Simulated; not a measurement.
# O5Li5Bi, a composed functional: a self-consistent calculation at fixed positions

Program: an electronic-structure code (development build), plane waves with its own PAW datasets. The cell is strained, with displaced atoms. It was generated, and needn't be a real material.

## Input

Lengths are in Å, energies in eV and positions fractional. Keys for the starting density, mixing and convergence are left out.

```yaml
crystal:
  lattice:
    - [0.005139, 4.067795, -0.042871]
    - [4.725576, -2.027726, 0.020286]
    - [1.882434, 0.060339, -5.483917]
  atoms:
    - { symbol: O, position: [0.506348, 0.987389, 0.928423] }
    - { symbol: O, position: [0.796828, 0.673533, 0.27295] }
    - { symbol: Li, position: [0.271057, 0.552486, 0.343299] }
    - { symbol: Bi, position: [0.013084, 0.999147, 0.983053] }
    - { symbol: Li, position: [0.718618, 0.413039, 0.673789] }
    - { symbol: O, position: [0.17706, 0.337711, 0.635466] }
    - { symbol: Li, position: [0.994739, 0.940538, 0.44144] }
    - { symbol: Li, position: [0.661507, 0.289939, 0.178767] }
    - { symbol: O, position: [0.863128, 0.69202, 0.810398] }
    - { symbol: O, position: [0.109268, 0.258864, 0.147591] }
    - { symbol: Li, position: [0.29552, 0.598195, 0.83067] }
kpoints:
  mp_grid: { grid: [5, 4, 4], shift: [0.0, 0.0, 0.0] }
magnetization:
  spin_polarized: false
scf:
  occupations: { method: tetrahedron }
  lower_state_search: "off"
hamiltonian:
  pseudopotentials: { kind: paw }
  xc: { exchange: pbe, correlation: lyp }
basis:
  ecutwfc: 420
```

## Result

- Free energy: -16247.8731 eV per cell, -1477.0794 eV per atom (its zero depends on the PAW datasets)
- Valence electrons: 60
- k-points at the start of the run: 42
- Spin: not polarised

Electrons near each atom are the smooth valence density's integral over a sphere (radii in Å: O 0.95, Li 1.40, Bi 1.40). The spheres may overlap, only waves up to 11 Å⁻¹ are summed, and the values aren't ionic charges.

| Atom | Electrons |
|---|---|
| O 1 | 5.81 |
| O 2 | 5.85 |
| Li 3 | 4.12 |
| Bi 4 | 14.09 |
| Li 5 | 3.96 |
| O 6 | 5.74 |
| Li 7 | 3.75 |
| Li 8 | 3.30 |
| O 9 | 5.78 |
| O 10 | 5.94 |
| Li 11 | 3.78 |

Long-wave Fourier components of the smooth valence density, as the integral over the cell of the density times exp(-iG·r), in electrons:

| h k l | d, Å | Re | Im |
|---|---|---|---|
| 0 0 1 | 5.482 | 15.2 | 2.47 |
| 0 1 0 | 4.472 | 3.81 | -0.14 |
| 0 1 1 | 4.197 | 13.2 | 1.00 |
| 1 -1 0 | 3.708 | 15.0 | 0.05 |
| 1 0 0 | 3.696 | 15.1 | 0.21 |
| 1 0 1 | 3.309 | 5.41 | -0.35 |
| 1 -1 -1 | 3.251 | 1.55 | 2.17 |
| 0 1 -1 | 3.018 | 14.1 | 0.14 |
| 1 -1 1 | 2.919 | 2.27 | -3.93 |
| 1 0 -1 | 2.868 | 1.11 | 2.48 |
| 0 1 2 | 2.773 | 0.87 | 2.19 |
| 0 0 2 | 2.741 | -2.02 | 2.03 |
| 1 1 1 | 2.459 | -0.57 | -4.16 |
| 1 -2 -1 | 2.442 | 3.07 | 3.27 |

This state isn't known to be the ground state.
